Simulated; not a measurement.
# B2IrCo2, PBE: a self-consistent calculation at fixed positions

Program: an electronic-structure code (development build), plane waves with its own PAW datasets. The cell is a known structure type with other elements put in, then strained and with its atoms displaced. It was generated, and needn't be a real material.

## Input

Lengths are in Å, energies in eV and positions fractional. Keys for the starting density, mixing and convergence are left out.

```yaml
crystal:
  lattice:
    - [-0.051651, 3.231641, -0.084923]
    - [3.352246, -0.051651, -0.036562]
    - [1.697539, 1.699724, -4.346492]
  atoms:
    - { symbol: B, position: [0.383117, 0.37303, 0.243859] }
    - { symbol: B, position: [0.637052, 0.638311, 0.741199] }
    - { symbol: Ir, position: [0.016304, 0.001081, 0.992718] }
    - { symbol: Co, position: [0.737171, 0.231674, 0.503969] }
    - { symbol: Co, position: [0.241572, 0.74026, 0.50934] }
kpoints:
  mp_grid: { grid: [6, 6, 4], shift: [0.0, 0.5, 0.0] }
magnetization:
  spin_polarized: false
scf:
  occupations: { method: fermi_dirac }
  lower_state_search: "off"
hamiltonian:
  pseudopotentials: { kind: paw }
  xc: pbe
basis:
  ecutwfc: 420
```

## Result

- Free energy: -22498.8886 eV per cell, -4499.7777 eV per atom (its zero depends on the PAW datasets)
- Energy extrapolated to zero smearing: -22498.8058 eV per cell
- Valence electrons: 57
- k-points at the start of the run: 72
- Spin: not polarised

Electrons near each atom are the smooth valence density's integral over a sphere (radii in Å: B 1.15, Ir 1.40, Co 1.39). The spheres may overlap, only waves up to 11 Å⁻¹ are summed, and the values aren't ionic charges.

| Atom | Electrons |
|---|---|
| B 1 | 3.13 |
| B 2 | 3.41 |
| Ir 3 | 15.98 |
| Co 4 | 18.08 |
| Co 5 | 18.07 |

Long-wave Fourier components of the smooth valence density, as its integral over the cell times exp(-iG·r), in electrons:

| h k l | d, Å | Re | Im |
|---|---|---|---|
| 0 0 1 | 4.280 | -16.3 | 1.82 |
| 0 1 1 | 3.145 | 7.08 | 0.32 |
| 0 1 0 | 3.096 | 9.03 | 0.07 |
| 1 0 1 | 3.073 | 8.94 | -0.53 |
| 1 0 0 | 2.969 | 7.61 | -0.90 |
| 1 -1 0 | 2.363 | -12.7 | -0.30 |
| 1 1 1 | 2.288 | -12.5 | -2.97 |
| 0 1 2 | 2.198 | 9.01 | 0.62 |
| 1 0 2 | 2.196 | 6.79 | -0.04 |
| 0 1 -1 | 2.148 | 7.30 | -0.46 |
| 0 0 2 | 2.140 | 25.2 | -1.25 |
| 1 -1 1 | 2.088 | 25.7 | -1.54 |
| 1 0 -1 | 2.084 | 6.93 | -1.02 |
| 1 1 2 | 2.064 | 25.5 | 1.32 |

This state isn't known to be the ground state.
